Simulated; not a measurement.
# ScRu2Ge2, PBE: a self-consistent calculation at fixed positions

Program: an electronic-structure code (development build), plane waves with its own PAW datasets. The cell is a known structure type with other elements put in, then strained and with its atoms displaced. It was generated, and needn't be a real material.

## Input

Lengths are in Å, energies in eV and positions fractional. Keys for the starting density, mixing and convergence are left out.

```yaml
crystal:
  lattice:
    - [0.016642, 3.992131, -0.044166]
    - [4.103518, 0.016642, 0.047723]
    - [2.005319, 2.055066, -4.557907]
  atoms:
    - { symbol: Sc, position: [0.988932, 0.981584, 0.012831] }
    - { symbol: Ru, position: [0.730437, 0.26171, 0.502154] }
    - { symbol: Ru, position: [0.275631, 0.766187, 0.478124] }
    - { symbol: Ge, position: [0.390743, 0.37194, 0.231727] }
    - { symbol: Ge, position: [0.61663, 0.615221, 0.739177] }
kpoints:
  mp_grid: { grid: [5, 5, 4], shift: [0.0, 0.0, 0.0] }
magnetization:
  spin_polarized: false
scf:
  occupations: { method: fermi_dirac }
  lower_state_search: "off"
hamiltonian:
  pseudopotentials: { kind: paw }
  xc: pbe
basis:
  ecutwfc: 420
```

## Result

- Free energy: -22484.3194 eV per cell, -4496.8639 eV per atom (its zero depends on the PAW datasets)
- Energy extrapolated to zero smearing: -22484.2841 eV per cell
- Valence electrons: 71
- k-points at the start of the run: 51
- Spin: not polarised

Electrons near each atom are the smooth valence density's integral over a sphere (radii in Å: Sc 1.40, Ru 1.40, Ge 1.40). The spheres may overlap, only waves up to 11 Å⁻¹ are summed, and the values aren't ionic charges.

| Atom | Electrons |
|---|---|
| Sc 1 | 9.55 |
| Ru 2 | 15.70 |
| Ru 3 | 15.67 |
| Ge 4 | 13.97 |
| Ge 5 | 14.08 |

Long-wave Fourier components of the smooth valence density, as its integral over the cell times exp(-iG·r), in electrons:

| h k l | d, Å | Re | Im |
|---|---|---|---|
| 0 0 1 | 4.558 | -16.6 | -2.21 |
| 0 1 0 | 3.775 | -7.92 | 0.21 |
| 0 1 1 | 3.708 | -6.34 | -1.77 |
| 1 0 1 | 3.687 | -5.48 | -1.00 |
| 1 0 0 | 3.627 | -12.2 | 0.95 |
| 1 1 1 | 2.873 | 6.21 | 3.55 |
| 1 -1 0 | 2.849 | 6.47 | -2.75 |
| 0 1 -1 | 2.470 | 15.3 | 0.65 |
| 1 -1 1 | 2.452 | 20.0 | 1.38 |
| 1 0 2 | 2.444 | 17.5 | 1.50 |
| 1 1 0 | 2.431 | 21.8 | -0.68 |
| 1 1 2 | 2.430 | 19.7 | 0.20 |
| 0 1 2 | 2.414 | 14.3 | 2.27 |
| 1 0 -1 | 2.392 | 18.8 | -0.72 |

This state isn't known to be the ground state.
